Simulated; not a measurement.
# Ir4Th2, r2SCAN: a self-consistent calculation at fixed positions

Program: an electronic-structure code (development build), plane waves with its own PAW datasets. The cell matches entry 1538761 of the Crystallography Open Database, at 0.973 times its volume per atom.

## Input

Lengths are in Å, energies in eV and positions fractional. Keys for the starting density, mixing and convergence are left out.

```yaml
crystal:
  lattice:
    - [0.0, 3.78578, 3.78578]
    - [3.78578, 0.0, 3.78578]
    - [3.78578, 3.78578, 0.0]
  atoms:
    - { symbol: Ir, position: [0.625, 0.625, 0.625] }
    - { symbol: Ir, position: [0.125, 0.625, 0.625] }
    - { symbol: Ir, position: [0.625, 0.625, 0.125] }
    - { symbol: Ir, position: [0.625, 0.125, 0.625] }
    - { symbol: Th, position: [0.0, 0.0, 0.0] }
    - { symbol: Th, position: [0.25, 0.25, 0.25] }
kpoints:
  mp_grid: { grid: [4, 4, 4], shift: [0.0, 0.0, 0.0] }
magnetization:
  spin_polarized: false
scf:
  occupations: { method: tetrahedron }
  lower_state_search: "off"
hamiltonian:
  pseudopotentials: { kind: paw }
  xc: r2scan
basis:
  ecutwfc: 500
```

## Result

- Free energy: -74289.0403 eV per cell, -12381.5067 eV per atom (its zero depends on the PAW datasets)
- Valence electrons: 92
- k-points at the start of the run: 8
- Spin: not polarised

Electrons near each atom are the smooth valence density's integral over a sphere (radii in Å: Ir 1.40, Th 1.40). The spheres may overlap, only waves up to 11 Å⁻¹ are summed, and the values aren't ionic charges.

| Atom | Electrons |
|---|---|
| Ir 1 | 16.29 |
| Ir 2 | 16.29 |
| Ir 3 | 16.29 |
| Ir 4 | 16.29 |
| Th 5 | 8.71 |
| Th 6 | 8.71 |

Long-wave Fourier components of the smooth valence density, as its integral over the cell times exp(-iG·r), in electrons:

| h k l | d, Å | Re | Im |
|---|---|---|---|
| 0 0 1 | 4.371 | -11.8 | 11.8 |
| 0 1 0 | 4.371 | -11.8 | 11.8 |
| 1 0 0 | 4.371 | -11.8 | 11.8 |
| 1 1 1 | 4.371 | -11.8 | -11.8 |
| 0 1 -1 | 2.677 | 5.66 | 0.00 |
| 1 0 -1 | 2.677 | 5.66 | 0.00 |
| 1 1 2 | 2.677 | 5.66 | 0.00 |
| 1 2 1 | 2.677 | 5.66 | 0.00 |
| 1 -1 0 | 2.677 | 5.66 | 0.00 |
| 2 1 1 | 2.677 | 5.66 | 0.00 |
| 0 1 2 | 2.283 | 11.9 | 11.9 |
| 0 2 1 | 2.283 | 11.9 | 11.9 |
| 1 0 2 | 2.283 | 11.9 | 11.9 |
| 1 1 -1 | 2.283 | 11.9 | -11.9 |

This state isn't known to be the ground state.
